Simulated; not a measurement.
# Tl2Ga2Se4, r2SCAN: a self-consistent calculation at fixed positions

Program: an electronic-structure code (development build), plane waves with its own PAW datasets. The cell is disordered. It was generated, and needn't be a real material.

## Input

Lengths are in Å, energies in eV and positions fractional. Keys for the starting density, mixing and convergence are left out.

```yaml
crystal:
  lattice:
    - [6.349509, 0.348136, 0.572741]
    - [-0.061248, 5.439582, 0.243902]
    - [0.375953, -0.10569, 6.228083]
  atoms:
    - { symbol: Tl, position: [0.308261, 0.45801, 0.483686] }
    - { symbol: Tl, position: [0.598162, 0.942146, 0.481613] }
    - { symbol: Ga, position: [0.94169, 0.350202, 0.183995] }
    - { symbol: Ga, position: [0.246817, 0.740075, 0.052703] }
    - { symbol: Se, position: [0.71912, 0.777656, 0.997345] }
    - { symbol: Se, position: [0.058958, 0.02243, 0.712668] }
    - { symbol: Se, position: [0.757038, 0.42936, 0.640598] }
    - { symbol: Se, position: [0.40922, 0.234162, 0.949855] }
kpoints:
  mp_grid: { grid: [3, 4, 3], shift: [0.5, 0.5, 0.5] }
magnetization:
  spin_polarized: false
scf:
  occupations: { method: fermi_dirac }
  lower_state_search: "off"
hamiltonian:
  pseudopotentials: { kind: paw }
  xc: r2scan
basis:
  ecutwfc: 500
```

## Result

- Free energy: -52409.0626 eV per cell, -6551.1328 eV per atom (its zero depends on the PAW datasets)
- Energy extrapolated to zero smearing: -52408.9781 eV per cell
- Valence electrons: 116
- k-points at the start of the run: 18
- Spin: not polarised

Electrons near each atom are the smooth valence density's integral over a sphere (radii in Å: Tl 1.40, Ga 1.40, Se 1.40). The spheres may overlap, only waves up to 11 Å⁻¹ are summed, and the values aren't ionic charges.

| Atom | Electrons |
|---|---|
| Tl 1 | 11.22 |
| Tl 2 | 11.19 |
| Ga 3 | 11.55 |
| Ga 4 | 11.61 |
| Se 5 | 14.77 |
| Se 6 | 14.74 |
| Se 7 | 14.80 |
| Se 8 | 14.80 |

Long-wave Fourier components of the smooth valence density, as its integral over the cell times exp(-iG·r), in electrons:

| h k l | d, Å | Re | Im |
|---|---|---|---|
| 1 0 0 | 6.308 | -2.59 | 4.19 |
| 0 0 1 | 6.170 | 9.67 | 13.1 |
| 0 1 0 | 5.438 | -2.63 | -4.99 |
| 1 0 1 | 4.777 | -4.89 | -5.33 |
| 1 1 0 | 4.211 | -4.85 | -6.19 |
| 0 1 1 | 4.121 | 10.6 | 19.5 |
| 1 0 -1 | 4.118 | 2.40 | -7.15 |
| 0 1 -1 | 4.039 | -0.58 | 0.35 |
| 1 -1 0 | 4.032 | 5.40 | -0.33 |
| 1 1 1 | 3.679 | -5.30 | 15.4 |
| 1 -1 1 | 3.505 | 24.7 | 10.5 |
| 1 1 -1 | 3.307 | -12.9 | -6.68 |
| 1 -1 -1 | 3.259 | -15.5 | -27.1 |
| 2 0 0 | 3.154 | -13.9 | 3.11 |

This state isn't known to be the ground state.
